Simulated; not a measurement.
# O8Na4Mn4, PBE +U: a self-consistent calculation at fixed positions

Program: an electronic-structure code (development build), plane waves with its own PAW datasets. The cell matches entry 1527919 of the Crystallography Open Database, at 1.019 times its volume per atom.

## Input

Lengths are in Å, energies in eV and positions fractional. Keys for the starting density, mixing and convergence are left out.

```yaml
crystal:
  lattice:
    - [4.80066411, 2.87033418, 0.0]
    - [0.0, 2.87033418, 6.35056406]
    - [4.80066411, 0.0, 6.35056406]
  atoms:
    - { symbol: O, position: [0.0625, 0.6875, 0.1875], spin: 0.0 }
    - { symbol: O, position: [0.5625, 0.1875, 0.6875], spin: 0.0 }
    - { symbol: O, position: [0.4375, 0.8125, 0.3125], spin: 0.0 }
    - { symbol: O, position: [0.9375, 0.3125, 0.8125], spin: 0.0 }
    - { symbol: Na, position: [0.1875, 0.0625, 0.0625], spin: 0.0 }
    - { symbol: Na, position: [0.6875, 0.5625, 0.5625], spin: 0.0 }
    - { symbol: Na, position: [0.3125, 0.4375, 0.4375], spin: 0.0 }
    - { symbol: Na, position: [0.8125, 0.9375, 0.9375], spin: 0.0 }
    - { symbol: Mn, position: [0.4375, 0.8125, 0.8125], spin: 4.5 }
    - { symbol: Mn, position: [0.9375, 0.3125, 0.3125], spin: 4.5 }
    - { symbol: Mn, position: [0.0625, 0.6875, 0.6875], spin: 4.5 }
    - { symbol: Mn, position: [0.5625, 0.1875, 0.1875], spin: -4.5 }
    - { symbol: O, position: [0.3125, 0.4375, 0.9375], spin: 0.0 }
    - { symbol: O, position: [0.8125, 0.9375, 0.4375], spin: 0.0 }
    - { symbol: O, position: [0.1875, 0.0625, 0.5625], spin: 0.0 }
    - { symbol: O, position: [0.6875, 0.5625, 0.0625], spin: 0.0 }
kpoints:
  mp_grid: { grid: [4, 4, 4], shift: [0.0, 0.5, 0.5] }
magnetization:
  spin_polarized: true
scf:
  occupations: { method: fermi_dirac }
hamiltonian:
  pseudopotentials: { kind: paw }
  xc: pbe
  hubbard:
    projectors: all-electron-ortho-atomic
    sites: [{ species: Mn, l: d, u_eff: 1.29 }]
total_charge: 1
basis:
  ecutwfc: 420
```

## Result

- Free energy: -26088.6054 eV per cell, -1630.5378 eV per atom (its zero depends on the PAW datasets)
- Energy extrapolated to zero smearing: -26088.5507 eV per cell
- Valence electrons: 143
- k-points at the start of the run: 15
- Spin: collinear
- Total spin moment of the cell: about 7.2 μB

Electrons near each atom are the smooth valence density's integral over a sphere (radii in Å: O 0.95, Na 1.40, Mn 1.40). The spheres may overlap, only waves up to 11 Å⁻¹ are summed, and the values aren't ionic charges. The spin moments are the program's own, from other spheres that don't overlap.

| Atom | Electrons | Spin moment, μB |
|---|---|---|
| O 1 | 5.54 | -0.17 |
| O 2 | 5.54 | -0.17 |
| O 3 | 5.54 | -0.03 |
| O 4 | 5.54 | -0.03 |
| Na 5 | 8.84 | 0.00 |
| Na 6 | 8.84 | 0.00 |
| Na 7 | 8.84 | 0.00 |
| Na 8 | 8.84 | 0.00 |
| Mn 9 | 14.07 | 3.46 |
| Mn 10 | 14.07 | 3.46 |
| Mn 11 | 14.09 | 3.49 |
| Mn 12 | 14.09 | -3.50 |
| O 13 | 5.57 | -0.07 |
| O 14 | 5.57 | -0.07 |
| O 15 | 5.56 | -0.04 |
| O 16 | 5.56 | -0.04 |

Long-wave Fourier components of the smooth valence density, as its integral over the cell times exp(-iG·r), in electrons:

| h k l | d, Å | Re | Im |
|---|---|---|---|
| 0 1 1 | 6.351 | -14.6 | -0.05 |
| 1 0 1 | 4.801 | 0.00 | 0.06 |
| 1 1 2 | 3.830 | 12.0 | 0.01 |
| 1 -1 0 | 3.830 | -12.0 | 0.01 |
| 0 2 2 | 3.175 | -0.04 | 0.06 |
| 1 1 0 | 2.870 | 0.00 | 0.07 |
| 1 2 3 | 2.648 | -30.4 | 0.00 |
| 1 -2 -1 | 2.648 | 30.4 | 0.00 |
| 1 0 -1 | 2.616 | -8.51 | -0.07 |
| 1 2 1 | 2.616 | 8.51 | -0.07 |
| 0 1 -1 | 2.464 | 29.8 | 0.00 |
| 2 1 1 | 2.464 | -29.8 | 0.00 |
| 2 0 2 | 2.400 | -88.9 | 0.00 |
| 0 0 2 | 2.297 | -7.47 | -0.02 |

This state isn't known to be the ground state.
